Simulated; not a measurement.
# Nb12, r2SCAN: a self-consistent calculation at fixed positions

Program: an electronic-structure code (development build), plane waves with its own PAW datasets. The cell is a slab in vacuum. It was generated, and needn't be a real material.

## Input

Lengths are in Å, energies in eV and positions fractional. Keys for the starting density, mixing and convergence are left out.

```yaml
crystal:
  lattice:
    - [2.868122, 0.0, 0.0]
    - [-0.813697, 2.845556, 0.0]
    - [0.0, 0.0, 41.142319]
  atoms:
    - { symbol: Nb, position: [0.185609, 0.749163, 0.027681] }
    - { symbol: Nb, position: [0.651425, 0.196506, 0.086864] }
    - { symbol: Nb, position: [0.030859, 0.655853, 0.145184] }
    - { symbol: Nb, position: [0.506309, 0.14779, 0.189208] }
    - { symbol: Nb, position: [0.966378, 0.522047, 0.253614] }
    - { symbol: Nb, position: [0.382098, 0.008167, 0.312479] }
    - { symbol: Nb, position: [0.870629, 0.50385, 0.365745] }
    - { symbol: Nb, position: [0.211547, 0.992426, 0.422758] }
    - { symbol: Nb, position: [0.70595, 0.394741, 0.480717] }
    - { symbol: Nb, position: [0.013975, 0.872012, 0.535085] }
    - { symbol: Nb, position: [0.496477, 0.333204, 0.593739] }
    - { symbol: Nb, position: [0.956279, 0.866377, 0.645905] }
kpoints:
  mp_grid: { grid: [6, 6, 1], shift: [0.0, 0.0, 0.0] }
magnetization:
  spin_polarized: false
scf:
  occupations: { method: cold, width: 0.134 }
  lower_state_search: "off"
hamiltonian:
  pseudopotentials: { kind: paw }
  xc: r2scan
basis:
  ecutwfc: 500
```

## Result

- Free energy: -54759.4317 eV per cell, -4563.2860 eV per atom (its zero depends on the PAW datasets)
- Energy extrapolated to zero smearing: -54759.4341 eV per cell
- Valence electrons: 156
- k-points at the start of the run: 20
- Spin: not polarised

Electrons near each atom are the smooth valence density's integral over a sphere (radii in Å: Nb 1.40). The spheres may overlap, only waves up to 11 Å⁻¹ are summed, and the values aren't ionic charges.

| Atom | Electrons |
|---|---|
| Nb 1 | 11.21 |
| Nb 2 | 11.30 |
| Nb 3 | 11.73 |
| Nb 4 | 11.67 |
| Nb 5 | 11.25 |
| Nb 6 | 11.40 |
| Nb 7 | 11.44 |
| Nb 8 | 11.36 |
| Nb 9 | 11.42 |
| Nb 10 | 11.40 |
| Nb 11 | 11.42 |
| Nb 12 | 11.35 |

Long-wave Fourier components of the smooth valence density, as its integral over the cell times exp(-iG·r), in electrons:

| h k l | d, Å | Re | Im |
|---|---|---|---|
| 0 0 1 | 41.142 | -32.9 | -53.1 |
| 0 0 2 | 20.571 | 15.0 | -30.6 |
| 0 0 3 | 13.714 | 0.74 | -0.54 |
| 0 0 4 | 10.286 | -12.6 | -10.7 |
| 0 0 5 | 8.229 | 6.46 | -8.25 |
| 0 0 6 | 6.857 | 8.09 | 1.80 |
| 0 0 7 | 5.878 | -4.73 | -11.6 |
| 0 0 8 | 5.143 | 3.85 | -12.6 |
| 0 0 9 | 4.571 | -4.27 | 0.45 |
| 0 0 10 | 4.114 | -5.77 | -2.78 |
| 0 0 11 | 3.740 | 6.16 | -0.33 |
| 0 0 12 | 3.429 | 10.1 | -5.17 |
| 0 0 13 | 3.165 | -3.88 | -13.2 |
| 0 0 14 | 2.939 | -5.09 | -12.3 |

This state isn't known to be the ground state.
